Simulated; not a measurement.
# PS4LiZn, PBE: a self-consistent calculation at fixed positions

Program: an electronic-structure code (development build), plane waves with its own PAW datasets. The cell is a crystal's, with a point defect. It was generated, and needn't be a real material.

## Input

Lengths are in Å, energies in eV and positions fractional. Keys for the starting density, mixing and convergence are left out.

```yaml
crystal:
  lattice:
    - [-0.008218, 5.781524, -0.012869]
    - [5.58635, -0.008218, 0.012762]
    - [2.779154, 2.896649, -4.364926]
  atoms:
    - { symbol: P, position: [0.737564, 0.252339, 0.513056] }
    - { symbol: S, position: [0.510438, 0.508307, 0.985005] }
    - { symbol: S, position: [0.401008, 0.944973, 0.726945] }
    - { symbol: Li, position: [0.088008, 0.136846, 0.248264] }
    - { symbol: S, position: [0.855429, 0.341013, 0.715444] }
    - { symbol: S, position: [0.637501, 0.598169, 0.273874] }
    - { symbol: Zn, position: [0.990498, 0.990771, 0.003904] }
kpoints:
  mp_grid: { grid: [4, 4, 4], shift: [0.5, 0.0, 0.0] }
magnetization:
  spin_polarized: false
scf:
  occupations: { method: fermi_dirac }
  lower_state_search: "off"
hamiltonian:
  pseudopotentials: { kind: paw }
  xc: pbe
basis:
  ecutwfc: 420
```

## Result

- Free energy: -7885.8920 eV per cell, -1126.5560 eV per atom (its zero depends on the PAW datasets)
- Energy extrapolated to zero smearing: -7885.8555 eV per cell
- Valence electrons: 44
- k-points at the start of the run: 32
- Spin: not polarised

Electrons near each atom are the smooth valence density's integral over a sphere (radii in Å: P 1.39, S 1.32, Li 1.40, Zn 1.40). The spheres may overlap, only waves up to 11 Å⁻¹ are summed, and the values aren't ionic charges.

| Atom | Electrons |
|---|---|
| P 1 | 5.74 |
| S 2 | 5.21 |
| S 3 | 5.60 |
| Li 4 | 3.03 |
| S 5 | 5.68 |
| S 6 | 5.48 |
| Zn 7 | 11.56 |

Long-wave Fourier components of the smooth valence density, as the integral over the cell of the density times exp(-iG·r), in electrons:

| h k l | d, Å | Re | Im |
|---|---|---|---|
| 1 0 1 | 4.830 | 7.51 | -4.11 |
| 1 0 0 | 4.810 | 3.87 | 7.10 |
| 0 1 0 | 4.715 | 5.49 | -3.88 |
| 0 1 1 | 4.696 | 9.33 | 7.16 |
| 0 0 1 | 4.365 | 8.82 | 2.03 |
| 1 -1 0 | 4.023 | 9.04 | -1.10 |
| 1 1 1 | 4.012 | 11.3 | 1.07 |
| 1 -1 1 | 2.968 | 13.7 | -9.04 |
| 1 1 0 | 2.954 | 12.2 | -8.01 |
| 1 1 2 | 2.953 | 11.7 | 9.01 |
| 1 -1 -1 | 2.949 | 12.6 | 9.11 |
| 2 0 1 | 2.891 | 3.73 | -0.07 |
| 0 2 1 | 2.793 | 4.37 | 0.71 |
| 1 0 2 | 2.604 | 5.91 | -0.37 |

This state isn't known to be the ground state.
